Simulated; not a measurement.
# B4Os4, PBE: a self-consistent calculation at fixed positions

Program: an electronic-structure code (development build), plane waves with its own PAW datasets. The cell is a known structure type with other elements put in, then strained and with its atoms displaced. It was generated, and needn't be a real material.

## Input

Lengths are in Å, energies in eV and positions fractional. Keys for the starting density, mixing and convergence are left out.

```yaml
crystal:
  lattice:
    - [4.106337, -0.000374, -0.005673]
    - [-0.000374, 4.105303, -0.000743]
    - [-0.005673, -0.000743, 4.104452]
  atoms:
    - { symbol: B, position: [0.81586, 0.852612, 0.82945] }
    - { symbol: B, position: [0.611636, 0.121229, 0.335803] }
    - { symbol: B, position: [0.337803, 0.633801, 0.141255] }
    - { symbol: B, position: [0.156494, 0.331431, 0.604553] }
    - { symbol: Os, position: [0.112776, 0.074576, 0.074068] }
    - { symbol: Os, position: [0.34613, 0.857503, 0.591509] }
    - { symbol: Os, position: [0.654088, 0.349047, 0.866808] }
    - { symbol: Os, position: [0.880043, 0.667321, 0.362043] }
kpoints:
  mp_grid: { grid: [5, 5, 5], shift: [0.0, 0.5, 0.0] }
magnetization:
  spin_polarized: false
scf:
  occupations: { method: fermi_dirac }
  lower_state_search: "off"
hamiltonian:
  pseudopotentials: { kind: paw }
  xc: pbe
basis:
  ecutwfc: 420
```

## Result

- Free energy: -46152.1627 eV per cell, -5769.0203 eV per atom (its zero depends on the PAW datasets)
- Energy extrapolated to zero smearing: -46152.1148 eV per cell
- Valence electrons: 76
- k-points at the start of the run: 63
- Spin: not polarised

Electrons near each atom are the smooth valence density's integral over a sphere (radii in Å: B 1.15, Os 1.40). The spheres may overlap, only waves up to 11 Å⁻¹ are summed, and the values aren't ionic charges.

| Atom | Electrons |
|---|---|
| B 1 | 4.11 |
| B 2 | 3.71 |
| B 3 | 3.67 |
| B 4 | 3.49 |
| Os 5 | 16.62 |
| Os 6 | 16.63 |
| Os 7 | 16.05 |
| Os 8 | 16.47 |

Long-wave Fourier components of the smooth valence density, as the integral over the cell of the density times exp(-iG·r), in electrons:

| h k l | d, Å | Re | Im |
|---|---|---|---|
| 1 0 0 | 4.106 | 3.49 | 0.17 |
| 0 1 0 | 4.105 | 5.50 | 4.51 |
| 0 0 1 | 4.104 | 0.53 | 0.62 |
| 1 0 -1 | 2.907 | 2.47 | 14.2 |
| 1 -1 0 | 2.904 | -0.97 | -17.0 |
| 0 1 -1 | 2.903 | -3.81 | -15.7 |
| 1 1 0 | 2.903 | 5.52 | -11.5 |
| 0 1 1 | 2.902 | 7.05 | -17.4 |
| 1 0 1 | 2.899 | 2.45 | -9.65 |
| 1 1 -1 | 2.373 | 8.16 | -9.77 |
| 1 -1 -1 | 2.372 | 10.4 | 6.54 |
| 1 -1 1 | 2.369 | 8.71 | -8.52 |
| 1 1 1 | 2.368 | 13.2 | 6.94 |
| 2 0 0 | 2.053 | -3.28 | -0.05 |

This state isn't known to be the ground state.
